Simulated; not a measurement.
# LaGa2Au2, PBE: a self-consistent calculation at fixed positions

Program: an electronic-structure code (development build), plane waves with its own PAW datasets. The cell is a known structure type with other elements put in, at an estimated volume. It was generated, and needn't be a real material.

## Input

Lengths are in Å, energies in eV and positions fractional. Keys for the starting density, mixing and convergence are left out.

```yaml
crystal:
  lattice:
    - [0.0, 4.34467, 0.0]
    - [4.34467, 0.0, 0.0]
    - [2.172335, 2.172335, -5.099002]
  atoms:
    - { symbol: La, position: [0.0, 0.0, 0.0] }
    - { symbol: Ga, position: [0.39, 0.39, 0.22] }
    - { symbol: Ga, position: [0.61, 0.61, 0.78] }
    - { symbol: Au, position: [0.75, 0.25, 0.5] }
    - { symbol: Au, position: [0.25, 0.75, 0.5] }
kpoints:
  mp_grid: { grid: [5, 5, 4], shift: [0.0, 0.0, 0.0] }
magnetization:
  spin_polarized: false
scf:
  occupations: { method: fermi_dirac }
  lower_state_search: "off"
hamiltonian:
  pseudopotentials: { kind: paw }
  xc: pbe
basis:
  ecutwfc: 420
```

## Result

- Free energy: -40117.6836 eV per cell, -8023.5367 eV per atom (its zero depends on the PAW datasets)
- Energy extrapolated to zero smearing: -40117.6431 eV per cell
- Valence electrons: 75
- k-points at the start of the run: 33
- Spin: not polarised

Electrons near each atom are the smooth valence density's integral over a sphere (radii in Å: La 1.40, Ga 1.40, Au 1.40). The spheres may overlap, only waves up to 11 Å⁻¹ are summed, and the values aren't ionic charges.

| Atom | Electrons |
|---|---|
| La 1 | 8.22 |
| Ga 2 | 12.46 |
| Ga 3 | 12.46 |
| Au 4 | 18.03 |
| Au 5 | 18.03 |

Long-wave Fourier components of the smooth valence density, as its integral over the cell times exp(-iG·r), in electrons:

| h k l | d, Å | Re | Im |
|---|---|---|---|
| 0 0 1 | 5.099 | -20.1 | 0.00 |
| 0 1 0 | 3.997 | -10.1 | 0.00 |
| 0 1 1 | 3.997 | -10.1 | 0.00 |
| 1 0 0 | 3.997 | -10.1 | 0.00 |
| 1 0 1 | 3.997 | -10.1 | 0.00 |
| 1 1 1 | 3.072 | -1.42 | 0.00 |
| 1 -1 0 | 3.072 | -1.42 | 0.00 |
| 0 1 2 | 2.677 | 11.3 | 0.00 |
| 0 1 -1 | 2.677 | 11.3 | 0.00 |
| 1 0 2 | 2.677 | 11.3 | 0.00 |
| 1 0 -1 | 2.677 | 11.3 | 0.00 |
| 1 1 0 | 2.631 | 26.8 | 0.00 |
| 1 1 2 | 2.631 | 26.8 | 0.00 |
| 1 -1 1 | 2.631 | 26.8 | 0.00 |

This state isn't known to be the ground state.
